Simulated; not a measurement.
# Mn8V4O12, a composed functional: a self-consistent calculation at fixed positions

Program: an electronic-structure code (development build), plane waves with its own PAW datasets. The cell is a slab in vacuum. It was generated, and needn't be a real material.

## Input

Lengths are in Å, energies in eV and positions fractional. Keys for the starting density, mixing and convergence are left out.

```yaml
crystal:
  lattice:
    - [6.472509, 0.0, 0.0]
    - [-2.255785, 4.822048, 0.0]
    - [0.0, 0.0, 20.223061]
  atoms:
    - { symbol: Mn, position: [0.988391, 0.498683, 0.112057] }
    - { symbol: Mn, position: [0.312196, 0.611247, 0.243543] }
    - { symbol: Mn, position: [0.758324, 0.893093, 0.375998] }
    - { symbol: Mn, position: [0.092703, 0.03655, 0.504236] }
    - { symbol: Mn, position: [0.385175, 0.690119, 0.010102] }
    - { symbol: Mn, position: [0.718344, 0.843038, 0.149138] }
    - { symbol: Mn, position: [0.087404, 0.018666, 0.291958] }
    - { symbol: Mn, position: [0.536306, 0.216489, 0.433214] }
    - { symbol: V, position: [0.378099, 0.217116, 0.134334] }
    - { symbol: V, position: [0.791032, 0.385401, 0.268165] }
    - { symbol: V, position: [0.109496, 0.533548, 0.414633] }
    - { symbol: V, position: [0.48237, 0.682375, 0.542728] }
    - { symbol: O, position: [0.635975, 0.573306, 0.05581] }
    - { symbol: O, position: [0.039519, 0.724232, 0.196673] }
    - { symbol: O, position: [0.438537, 0.942086, 0.338879] }
    - { symbol: O, position: [0.809541, 0.146498, 0.472856] }
    - { symbol: O, position: [0.354243, 0.688602, 0.116208] }
    - { symbol: O, position: [0.766676, 0.898367, 0.278095] }
    - { symbol: O, position: [0.120618, 0.98977, 0.400903] }
    - { symbol: O, position: [0.487936, 0.228617, 0.552005] }
    - { symbol: O, position: [0.675216, 0.124619, 0.054223] }
    - { symbol: O, position: [0.043415, 0.210091, 0.197622] }
    - { symbol: O, position: [0.380595, 0.408796, 0.340238] }
    - { symbol: O, position: [0.827098, 0.619721, 0.470766] }
kpoints:
  mp_grid: { grid: [3, 4, 1], shift: [0.0, 0.0, 0.0] }
magnetization:
  spin_polarized: false
scf:
  occupations: { method: fermi_dirac, width: 0.0235 }
  lower_state_search: "off"
hamiltonian:
  pseudopotentials: { kind: paw }
  xc: { exchange: r2scan, correlation: pbe }
basis:
  ecutwfc: 500
```

## Result

- Free energy: -49664.3974 eV per cell, -2069.3499 eV per atom (its zero depends on the PAW datasets)
- Energy extrapolated to zero smearing: -49664.3698 eV per cell
- Valence electrons: 244
- k-points at the start of the run: 7
- Spin: not polarised

Electrons near each atom are the smooth valence density's integral over a sphere (radii in Å: Mn 1.40, V 1.40, O 0.95). The spheres may overlap, only waves up to 11 Å⁻¹ are summed, and the values aren't ionic charges.

| Atom | Electrons |
|---|---|
| Mn 1 | 13.94 |
| Mn 2 | 13.78 |
| Mn 3 | 14.12 |
| Mn 4 | 13.90 |
| Mn 5 | 13.83 |
| Mn 6 | 13.77 |
| Mn 7 | 14.24 |
| Mn 8 | 13.84 |
| V 9 | 11.30 |
| V 10 | 11.35 |
| V 11 | 11.33 |
| V 12 | 11.31 |
| O 13 | 5.44 |
| O 14 | 5.56 |
| O 15 | 5.45 |
| O 16 | 5.51 |
| O 17 | 5.54 |
| O 18 | 5.61 |
| O 19 | 5.54 |
| O 20 | 5.40 |
| O 21 | 5.39 |
| O 22 | 5.53 |
| O 23 | 5.44 |
| O 24 | 5.48 |

Long-wave Fourier components of the smooth valence density, as its integral over the cell times exp(-iG·r), in electrons:

| h k l | d, Å | Re | Im |
|---|---|---|---|
| 0 0 1 | 20.223 | -33.8 | -132 |
| 0 0 2 | 10.111 | 20.3 | -6.23 |
| 0 0 3 | 6.741 | -24.2 | -27.8 |
| 1 0 0 | 5.863 | -6.39 | -2.45 |
| 1 0 1 | 5.631 | -7.77 | -16.6 |
| 1 0 -1 | 5.631 | -10.7 | 11.7 |
| 1 0 2 | 5.072 | -27.2 | 11.7 |
| 1 0 -2 | 5.072 | -22.2 | -8.80 |
| 0 0 4 | 5.056 | 8.17 | -8.57 |
| 1 -1 0 | 4.872 | 8.48 | 19.1 |
| 0 1 0 | 4.822 | 4.56 | 15.9 |
| 1 -1 1 | 4.737 | -8.29 | 14.7 |
| 1 -1 -1 | 4.737 | -29.5 | 21.9 |
| 0 1 1 | 4.691 | -19.8 | 14.9 |

This state isn't known to be the ground state.
